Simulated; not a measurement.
# Se6P2Ag2, a composed functional: a self-consistent calculation at fixed positions

Program: an electronic-structure code (development build), plane waves with its own PAW datasets. The cell is a known structure type with other elements put in, then strained and with its atoms displaced. It was generated, and needn't be a real material.

## Input

Lengths are in Å, energies in eV and positions fractional. Keys for the starting density, mixing and convergence are left out.

```yaml
crystal:
  lattice:
    - [5.711695, 3.801069, 0.132749]
    - [5.772918, -3.899142, 0.134018]
    - [1.510642, -3.862862, -5.739552]
  atoms:
    - { symbol: Se, position: [0.187393, 0.144237, 0.038973] }
    - { symbol: Se, position: [0.810664, 0.863519, 0.948858] }
    - { symbol: P, position: [0.34994, 0.931803, 0.41234] }
    - { symbol: P, position: [0.655961, 0.052413, 0.591065] }
    - { symbol: Se, position: [0.279728, 0.219563, 0.507619] }
    - { symbol: Se, position: [0.726606, 0.765911, 0.498758] }
    - { symbol: Se, position: [0.296902, 0.647885, 0.641945] }
    - { symbol: Se, position: [0.714035, 0.352508, 0.357632] }
    - { symbol: Ag, position: [0.268746, 0.732361, 0.993818] }
    - { symbol: Ag, position: [0.735761, 0.271482, 0.006593] }
kpoints:
  mp_grid: { grid: [2, 2, 2], shift: [0, 0, 0] }
magnetization:
  spin_polarized: false
scf:
  occupations: { method: fermi_dirac }
hamiltonian:
  pseudopotentials: { kind: paw }
  xc:
    exchange: pbe
    correlation: pbe
    exx: { coeff: 0.374, omega: 0.2 }
total_charge: -2
basis:
  ecutwfc: 420
```

## Result

The hybrid ran on the mesh above. Its free energy and density were then corrected to a 3×4×3 mesh, by adding the change that a PBE run showed between the two meshes.

- Free energy: -49515.0528 eV per cell, -4951.5053 eV per atom (its zero depends on the PAW datasets)
- Valence electrons: 146
- k-points at the start of the run: 8
- Spin: not polarised

Electrons near each atom are the smooth valence density's integral over a sphere (radii in Å: Se 1.40, P 1.39, Ag 1.40). The spheres may overlap, only waves up to 11 Å⁻¹ are summed, and the values aren't ionic charges.

| Atom | Electrons |
|---|---|
| Se 1 | 15.20 |
| Se 2 | 15.28 |
| P 3 | 5.30 |
| P 4 | 5.30 |
| Se 5 | 15.28 |
| Se 6 | 15.30 |
| Se 7 | 15.28 |
| Se 8 | 15.17 |
| Ag 9 | 17.93 |
| Ag 10 | 17.94 |

Long-wave Fourier components of the smooth valence density, as its integral over the cell times exp(-iG·r), in electrons:

| h k l | d, Å | Re | Im |
|---|---|---|---|
| 0 1 1 | 5.927 | -9.06 | -0.01 |
| 1 0 0 | 5.850 | -9.09 | 0.54 |
| 0 0 1 | 5.773 | 8.35 | 1.60 |
| 1 1 0 | 5.593 | 16.3 | -2.36 |
| 0 1 0 | 5.307 | 7.51 | 0.12 |
| 1 0 -1 | 5.253 | 6.41 | 0.04 |
| 1 1 1 | 4.569 | 14.0 | -0.34 |
| 1 -1 -1 | 3.850 | 2.48 | -0.23 |
| 1 1 -1 | 3.627 | 43.8 | 1.08 |
| 0 1 2 | 3.504 | 21.4 | 0.31 |
| 1 0 1 | 3.488 | 27.4 | -0.77 |
| 1 2 1 | 3.438 | -25.8 | 0.13 |
| 2 1 0 | 3.393 | -21.1 | 0.18 |
| 1 -1 -2 | 3.203 | 0.93 | -0.93 |

This state isn't known to be the ground state.
